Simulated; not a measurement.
# Ru2Ca4N4, PBE +U: a self-consistent calculation at fixed positions

Program: an electronic-structure code (development build), plane waves with its own PAW datasets. The cell is a known structure type with other elements put in, at an estimated volume. It was generated, and needn't be a real material.

## Input

Lengths are in Å, energies in eV and positions fractional. Keys for the starting density, mixing and convergence are left out.

```yaml
crystal:
  lattice:
    - [1.81882804, 5.45648411, -6.20922801]
    - [3.63765607, 0.0, 0.0]
    - [-1.81882804, 1.81882804, 6.20922801]
  atoms:
    - { symbol: Ru, position: [0.0, 0.0, 0.0] }
    - { symbol: Ru, position: [0.5, 0.0, 0.5] }
    - { symbol: Ca, position: [0.326595, 0.34681, 0.020215] }
    - { symbol: Ca, position: [0.826595, 0.34681, 0.520215] }
    - { symbol: Ca, position: [0.173405, 0.65319, 0.479785] }
    - { symbol: Ca, position: [0.673405, 0.65319, 0.979785] }
    - { symbol: "N", position: [0.428345, 0.14331, 0.714965] }
    - { symbol: "N", position: [0.928345, 0.14331, 0.214965] }
    - { symbol: "N", position: [0.071655, 0.85669, 0.785035] }
    - { symbol: "N", position: [0.571655, 0.85669, 0.285035] }
kpoints:
  mp_grid: { grid: [3, 5, 4], shift: [0.0, 0.0, 0.5] }
magnetization:
  spin_polarized: true
scf:
  occupations: { method: fermi_dirac }
hamiltonian:
  pseudopotentials: { kind: paw }
  xc: pbe
  hubbard:
    projectors: all-electron-ortho-atomic
    sites:
      - { species: Ru, l: d, u_eff: 1.87 }
      - { species: "N", l: p, u_eff: 0.0 }
    v: [{ species: [Ru, "N"], l: [d, p], v: 1.45, r_cut: 2.136 }]
basis:
  ecutwfc: 420
```

## Result

- Free energy: -20566.0546 eV per cell, -2056.6055 eV per atom (its zero depends on the PAW datasets)
- Energy extrapolated to zero smearing: -20566.0168 eV per cell
- Valence electrons: 92
- k-points at the start of the run: 30
- Spin: collinear, with every site's spin moment under 0.01 μB

Electrons near each atom are the smooth valence density's integral over a sphere (radii in Å: Ru 1.40, Ca 1.40, N 1.02). The spheres may overlap, only waves up to 11 Å⁻¹ are summed, and the values aren't ionic charges.

| Atom | Electrons |
|---|---|
| Ru 1 | 15.91 |
| Ru 2 | 15.91 |
| Ca 3 | 8.54 |
| Ca 4 | 8.54 |
| Ca 5 | 8.54 |
| Ca 6 | 8.54 |
| N 7 | 4.96 |
| N 8 | 4.96 |
| N 9 | 4.96 |
| N 10 | 4.96 |

Long-wave Fourier components of the smooth valence density, as its integral over the cell times exp(-iG·r), in electrons:

| h k l | d, Å | Re | Im |
|---|---|---|---|
| 1 0 -1 | 6.209 | 12.5 | 0.00 |
| 1 0 1 | 3.491 | 16.6 | 0.00 |
| 2 0 0 | 3.491 | 16.6 | 0.00 |
| 0 1 0 | 3.491 | 16.6 | 0.00 |
| 1 1 -1 | 3.491 | 16.6 | 0.00 |
| 2 0 -2 | 3.105 | -10.0 | 0.00 |
| 0 0 2 | 2.732 | 26.1 | 0.00 |
| 3 0 -1 | 2.732 | 26.1 | 0.00 |
| 1 -1 -1 | 2.732 | 26.1 | 0.00 |
| 2 1 -2 | 2.732 | 26.1 | 0.00 |
| 1 -1 1 | 2.572 | 47.7 | 0.00 |
| 2 1 0 | 2.572 | 47.7 | 0.00 |
| 0 1 -2 | 2.376 | 5.66 | 0.00 |
| 1 1 1 | 2.376 | 5.66 | 0.00 |

This state isn't known to be the ground state.
